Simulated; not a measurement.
# Bi4Sm2Au2, PBE: a self-consistent calculation at fixed positions

Program: an electronic-structure code (development build), plane waves with its own PAW datasets. The cell is strained, with displaced atoms. It was generated, and needn't be a real material.

## Input

Lengths are in Å, energies in eV and positions fractional. Keys for the starting density, mixing and convergence are left out.

```yaml
crystal:
  lattice:
    - [4.655436, -0.063102, 0.016435]
    - [-0.063102, 4.752783, -0.047876]
    - [0.034833, -0.101468, 10.132566]
  atoms:
    - { symbol: Bi, position: [0.257166, 0.24881, 0.811263] }
    - { symbol: Bi, position: [0.75521, 0.76167, 0.179668] }
    - { symbol: Sm, position: [0.762138, 0.754059, 0.759447] }
    - { symbol: Sm, position: [0.242104, 0.239316, 0.231255] }
    - { symbol: Bi, position: [0.723199, 0.263479, 0.493365] }
    - { symbol: Bi, position: [0.272217, 0.744336, 0.495653] }
    - { symbol: Au, position: [0.73619, 0.254006, 0.000542] }
    - { symbol: Au, position: [0.260433, 0.752767, 0.995774] }
kpoints:
  mp_grid: { grid: [4, 4, 2], shift: [0.0, 0.0, 0.5] }
magnetization:
  spin_polarized: false
scf:
  occupations: { method: fermi_dirac }
  lower_state_search: "off"
hamiltonian:
  pseudopotentials: { kind: paw }
  xc: pbe
basis:
  ecutwfc: 420
```

## Result

- Free energy: -92369.4495 eV per cell, -11546.1812 eV per atom (its zero depends on the PAW datasets)
- Energy extrapolated to zero smearing: -92368.6213 eV per cell
- Valence electrons: 130
- k-points at the start of the run: 16
- Spin: not polarised

Electrons near each atom are the smooth valence density's integral over a sphere (radii in Å: Bi 1.40, Sm 1.40, Au 1.40). The spheres may overlap, only waves up to 11 Å⁻¹ are summed, and the values aren't ionic charges.

| Atom | Electrons |
|---|---|
| Bi 1 | 12.87 |
| Bi 2 | 12.88 |
| Sm 3 | 13.64 |
| Sm 4 | 13.65 |
| Bi 5 | 12.82 |
| Bi 6 | 12.82 |
| Au 7 | 17.80 |
| Au 8 | 17.80 |

Long-wave Fourier components of the smooth valence density, as the integral over the cell of the density times exp(-iG·r), in electrons:

| h k l | d, Å | Re | Im |
|---|---|---|---|
| 0 0 1 | 10.131 | 22.2 | -0.15 |
| 0 0 2 | 5.065 | 14.9 | 0.02 |
| 0 1 0 | 4.751 | 0.56 | 0.02 |
| 1 0 0 | 4.654 | -4.41 | -0.10 |
| 0 1 -1 | 4.335 | 5.38 | 0.91 |
| 0 1 1 | 4.269 | -2.05 | -1.21 |
| 1 0 1 | 4.240 | -1.37 | -0.43 |
| 1 0 -1 | 4.219 | 3.55 | 0.29 |
| 0 1 -2 | 3.500 | -12.0 | 1.26 |
| 1 0 2 | 3.438 | 4.47 | -0.26 |
| 0 1 2 | 3.431 | 6.69 | -0.07 |
| 1 0 -2 | 3.416 | -16.1 | 1.27 |
| 0 0 3 | 3.377 | -13.6 | -2.82 |
| 1 -1 0 | 3.370 | -6.18 | -2.27 |

This state isn't known to be the ground state. Spin polarisation was switched off, and a magnetic state may lie much lower.
